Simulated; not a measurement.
# CoO3Eu2, r2SCAN +U: a self-consistent calculation at fixed positions

Program: an electronic-structure code (development build), plane waves with its own PAW datasets. The cell is a known structure type with other elements put in, at an estimated volume. It was generated, and needn't be a real material.

## Input

Lengths are in Å, energies in eV and positions fractional. Keys for the starting density, mixing and convergence are left out.

```yaml
crystal:
  lattice:
    - [2.53153409, 2.38714881, 0.0]
    - [2.53153409, -2.38714881, 0.0]
    - [1.60815974, 0.0, -11.2432486]
  atoms:
    - { symbol: Co, position: [0.702, 0.702, 0.495] }
    - { symbol: O, position: [0.183, 0.183, 0.503] }
    - { symbol: O, position: [0.837, 0.837, 0.323] }
    - { symbol: Eu, position: [0.312, 0.312, 0.273] }
    - { symbol: Eu, position: [0.182, 0.182, 0.719] }
    - { symbol: O, position: [0.718, 0.718, 0.662] }
kpoints:
  mp_grid: { grid: [5, 5, 2], shift: [0.5, 0.5, 0.5] }
magnetization:
  spin_polarized: true
scf:
  occupations: { method: methfessel_paxton, width: 0.0196 }
hamiltonian:
  pseudopotentials: { kind: paw }
  xc: r2scan
  hubbard:
    projectors: all-electron-ortho-atomic
    sites:
      - { species: Co, l: d, u_eff: 2.25 }
      - { species: Eu, l: f, u_eff: 5.98 }
basis:
  ecutwfc: 500
```

## Result

- Free energy: -24400.2182 eV per cell, -4066.7030 eV per atom (its zero depends on the PAW datasets)
- Energy extrapolated to zero smearing: -24400.2183 eV per cell
- Valence electrons: 69
- k-points at the start of the run: 15
- Spin: collinear
- Total spin moment of the cell: about 11.0 μB

Electrons near each atom are the smooth valence density's integral over a sphere (radii in Å: Co 1.39, O 0.95, Eu 1.40). The spheres may overlap, only waves up to 11 Å⁻¹ are summed, and the values aren't ionic charges. The spin moments are the program's own, from other spheres that don't overlap.

| Atom | Electrons | Spin moment, μB |
|---|---|---|
| Co 1 | 16.23 | -2.54 |
| O 2 | 5.56 | -0.24 |
| O 3 | 5.70 | -0.13 |
| Eu 4 | 14.92 | 6.73 |
| Eu 5 | 14.91 | 6.74 |
| O 6 | 5.70 | -0.14 |

Long-wave Fourier components of the smooth valence density, as its integral over the cell times exp(-iG·r), in electrons:

| h k l | d, Å | Re | Im |
|---|---|---|---|
| 0 0 1 | 11.243 | -33.8 | -0.82 |
| 0 0 2 | 5.622 | -11.6 | -1.17 |
| 0 0 3 | 3.748 | 2.86 | 1.32 |
| 0 1 0 | 3.457 | 0.06 | -2.92 |
| 1 0 0 | 3.457 | 0.06 | -2.92 |
| 0 1 1 | 3.399 | 0.91 | -3.56 |
| 1 0 1 | 3.399 | 0.91 | -3.56 |
| 0 1 -1 | 3.217 | 1.09 | -14.2 |
| 1 0 -1 | 3.217 | 1.09 | -14.2 |
| 0 1 2 | 3.082 | -3.87 | 20.4 |
| 1 0 2 | 3.082 | -3.87 | 20.4 |
| 0 1 -2 | 2.824 | -2.21 | 19.6 |
| 1 0 -2 | 2.824 | -2.21 | 19.6 |
| 0 0 4 | 2.811 | 27.3 | 1.96 |

This state isn't known to be the ground state.
